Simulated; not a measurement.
# AgODy3, r2SCAN with spin-orbit coupling: a self-consistent calculation at fixed positions

Program: an electronic-structure code (development build), plane waves with its own PAW datasets. The cell is a known structure type with other elements put in, at an estimated volume. It was generated, and needn't be a real material.

## Input

Lengths are in Å, energies in eV and positions fractional. Keys for the starting density, mixing and convergence are left out.

```yaml
crystal:
  lattice:
    - [4.83705, 0.0, 0.0]
    - [0.0, 4.83705, 0.0]
    - [0.0, 0.0, 4.83705]
  atoms:
    - { symbol: Ag, position: [0.0, 0.0, 0.0] }
    - { symbol: O, position: [0.5, 0.5, 0.5] }
    - { symbol: Dy, position: [0.0, 0.5, 0.5], spin: 5, spin_axis: [0.0, 0.0, 1.0] }
    - { symbol: Dy, position: [0.5, 0.0, 0.5], spin: 5, spin_axis: [0.0, 0.0, 1.0] }
    - { symbol: Dy, position: [0.5, 0.5, 0.0], spin: 5, spin_axis: [0.0, 0.0, 1.0] }
kpoints:
  mp_grid: { grid: [4, 4, 4], shift: [0.0, 0.0, 0.0] }
magnetization:
  noncollinear: true
  spin_orbit: true
scf:
  occupations: { method: fermi_dirac }
hamiltonian:
  pseudopotentials: { kind: paw_fr }
  xc: r2scan
basis:
  ecutwfc: 500
```

## Result

- Free energy: -39962.3064 eV per cell, -7992.4613 eV per atom (its zero depends on the PAW datasets)
- Energy extrapolated to zero smearing: -39962.1300 eV per cell
- Valence electrons: 85
- k-points at the start of the run: 18
- Spin: spinor wavefunctions
- Total spin moment of the cell: about (0.0, 0.0, 14.7) μB

Electrons near each atom are the smooth valence density's integral over a sphere (radii in Å: Ag 1.40, O 0.95, Dy 1.40). The spheres may overlap, only waves up to 11 Å⁻¹ are summed, and the values aren't ionic charges. The spin moments are the program's own, under a smooth weight round each atom that overlaps its neighbours', so an atom can show some of a neighbour's spin and they needn't add up to the total.

| Atom | Electrons | Spin moment (x, y, z), μB |
|---|---|---|
| Ag 1 | 18.02 | 0.00, 0.00, 0.02 |
| O 2 | 5.74 | 0.00, 0.00, 0.11 |
| Dy 3 | 17.81 | 0.00, 0.00, 4.52 |
| Dy 4 | 17.81 | 0.00, 0.00, 4.52 |
| Dy 5 | 17.82 | 0.00, 0.00, 4.50 |

Long-wave Fourier components of the smooth valence density, as its integral over the cell times exp(-iG·r), in electrons:

| h k l | d, Å | Re | Im |
|---|---|---|---|
| 0 0 1 | 4.837 | -5.30 | 0.00 |
| 0 1 0 | 4.837 | -5.30 | 0.00 |
| 1 0 0 | 4.837 | -5.30 | 0.00 |
| 0 1 1 | 3.420 | 4.86 | 0.00 |
| 0 1 -1 | 3.420 | 4.86 | 0.00 |
| 1 0 1 | 3.420 | 4.86 | 0.00 |
| 1 0 -1 | 3.420 | 4.86 | 0.00 |
| 1 1 0 | 3.420 | 4.89 | 0.00 |
| 1 -1 0 | 3.420 | 4.89 | 0.00 |
| 1 1 1 | 2.793 | 43.4 | 0.00 |
| 1 1 -1 | 2.793 | 43.4 | 0.00 |
| 1 -1 1 | 2.793 | 43.4 | 0.00 |
| 1 -1 -1 | 2.793 | 43.4 | 0.00 |
| 0 0 2 | 2.418 | 46.1 | 0.00 |

A later search on this cell and these settings reached a lower state, so the state above isn't the ground state. An open f shell has many self-consistent states, and a run often ends in a higher one.
